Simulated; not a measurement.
# Tm4Sn2, PBE: a self-consistent calculation at fixed positions

Program: an electronic-structure code (development build), plane waves with its own PAW datasets. The cell is a known structure type with other elements put in, at an estimated volume. It was generated, and needn't be a real material.

## Input

Lengths are in Å, energies in eV and positions fractional. Keys for the starting density, mixing and convergence are left out.

```yaml
crystal:
  lattice:
    - [2.609489, 4.519763, 0.0]
    - [-2.609489, 4.519763, 0.0]
    - [0.0, 0.0, 6.485529]
  atoms:
    - { symbol: Tm, position: [0.0, 0.0, 0.0] }
    - { symbol: Tm, position: [0.0, 0.0, 0.5] }
    - { symbol: Tm, position: [0.3333, 0.3334, 0.75] }
    - { symbol: Tm, position: [0.6666, 0.6667, 0.25] }
    - { symbol: Sn, position: [0.3333, 0.3334, 0.25] }
    - { symbol: Sn, position: [0.6666, 0.6667, 0.75] }
kpoints:
  mp_grid: { grid: [4, 4, 3], shift: [0.0, 0.0, 0.5] }
magnetization:
  spin_polarized: false
scf:
  occupations: { method: fermi_dirac }
  lower_state_search: "off"
hamiltonian:
  pseudopotentials: { kind: paw }
  xc: pbe
basis:
  ecutwfc: 420
```

## Result

- Free energy: -63697.6860 eV per cell, -10616.2810 eV per atom (its zero depends on the PAW datasets)
- Energy extrapolated to zero smearing: -63696.9831 eV per cell
- Valence electrons: 120
- k-points at the start of the run: 14
- Spin: not polarised

Electrons near each atom are the smooth valence density's integral over a sphere (radii in Å: Tm 1.40, Sn 1.40). The spheres may overlap, only waves up to 11 Å⁻¹ are summed, and the values aren't ionic charges.

| Atom | Electrons |
|---|---|
| Tm 1 | 20.89 |
| Tm 2 | 20.89 |
| Tm 3 | 20.93 |
| Tm 4 | 20.93 |
| Sn 5 | 12.39 |
| Sn 6 | 12.39 |

Long-wave Fourier components of the smooth valence density, as its integral over the cell times exp(-iG·r), in electrons:

| h k l | d, Å | Re | Im |
|---|---|---|---|
| 0 1 0 | 4.520 | 8.11 | 0.01 |
| 1 0 0 | 4.520 | 8.11 | -0.01 |
| 1 1 0 | 4.520 | 8.13 | 0.00 |
| 0 1 1 | 3.708 | 13.6 | 0.00 |
| 0 1 -1 | 3.708 | -13.6 | 0.00 |
| 1 0 1 | 3.708 | 13.6 | 0.00 |
| 1 0 -1 | 3.708 | -13.6 | 0.00 |
| 1 1 1 | 3.708 | -13.7 | 0.00 |
| 1 1 -1 | 3.708 | 13.7 | 0.00 |
| 0 0 2 | 3.243 | -17.5 | 0.00 |
| 0 1 2 | 2.635 | 50.8 | -0.01 |
| 0 1 -2 | 2.635 | 50.8 | -0.01 |
| 1 0 2 | 2.635 | 50.8 | 0.01 |
| 1 0 -2 | 2.635 | 50.8 | 0.01 |

This state isn't known to be the ground state.
